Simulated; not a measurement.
# HgSc, a composed functional: a self-consistent calculation at fixed positions

Program: an electronic-structure code (development build), plane waves with its own PAW datasets. The cell is a known structure type with other elements put in, at an estimated volume. It was generated, and needn't be a real material.

## Input

Lengths are in Å, energies in eV and positions fractional. Keys for the starting density, mixing and convergence are left out.

```yaml
crystal:
  lattice:
    - [3.861047, 0.0, 0.0]
    - [0.0, 3.861047, 0.0]
    - [0.0, 0.0, 3.861047]
  atoms:
    - { symbol: Hg, position: [0.5, 0.5, 0.5] }
    - { symbol: Sc, position: [0.0, 0.0, 0.0] }
kpoints:
  mp_grid: { grid: [5, 5, 5], shift: [0.5, 0.5, 0.5] }
magnetization:
  spin_polarized: false
scf:
  occupations: { method: fermi_dirac }
  lower_state_search: "off"
hamiltonian:
  pseudopotentials: { kind: paw }
  xc:
    exchange: { pbe: { weight: 1.0, kappa: 1.08, mu: 0.1451 } }
    correlation: { pbe: { weight: 1.0, beta: 0.0597 } }
basis:
  ecutwfc: 420
```

## Result

- Free energy: -15814.4917 eV per cell, -7907.2458 eV per atom (its zero depends on the PAW datasets)
- Energy extrapolated to zero smearing: -15814.4545 eV per cell
- Valence electrons: 31
- k-points at the start of the run: 10
- Spin: not polarised

Electrons near each atom are the smooth valence density's integral over a sphere (radii in Å: Hg 1.40, Sc 1.40). The spheres may overlap, only waves up to 11 Å⁻¹ are summed, and the values aren't ionic charges.

| Atom | Electrons |
|---|---|
| Hg 1 | 18.52 |
| Sc 2 | 9.17 |

Long-wave Fourier components of the smooth valence density, as its integral over the cell times exp(-iG·r), in electrons:

| h k l | d, Å | Re | Im |
|---|---|---|---|
| 0 0 1 | 3.861 | -7.44 | 0.00 |
| 0 1 0 | 3.861 | -7.44 | 0.00 |
| 1 0 0 | 3.861 | -7.44 | 0.00 |
| 0 1 1 | 2.730 | 17.2 | 0.00 |
| 0 1 -1 | 2.730 | 17.2 | 0.00 |
| 1 0 1 | 2.730 | 17.2 | 0.00 |
| 1 0 -1 | 2.730 | 17.2 | 0.00 |
| 1 1 0 | 2.730 | 17.2 | 0.00 |
| 1 -1 0 | 2.730 | 17.2 | 0.00 |
| 1 1 1 | 2.229 | -4.28 | 0.00 |
| 1 1 -1 | 2.229 | -4.28 | 0.00 |
| 1 -1 1 | 2.229 | -4.28 | 0.00 |
| 1 -1 -1 | 2.229 | -4.28 | 0.00 |
| 0 0 2 | 1.931 | 11.2 | 0.00 |

This state isn't known to be the ground state.
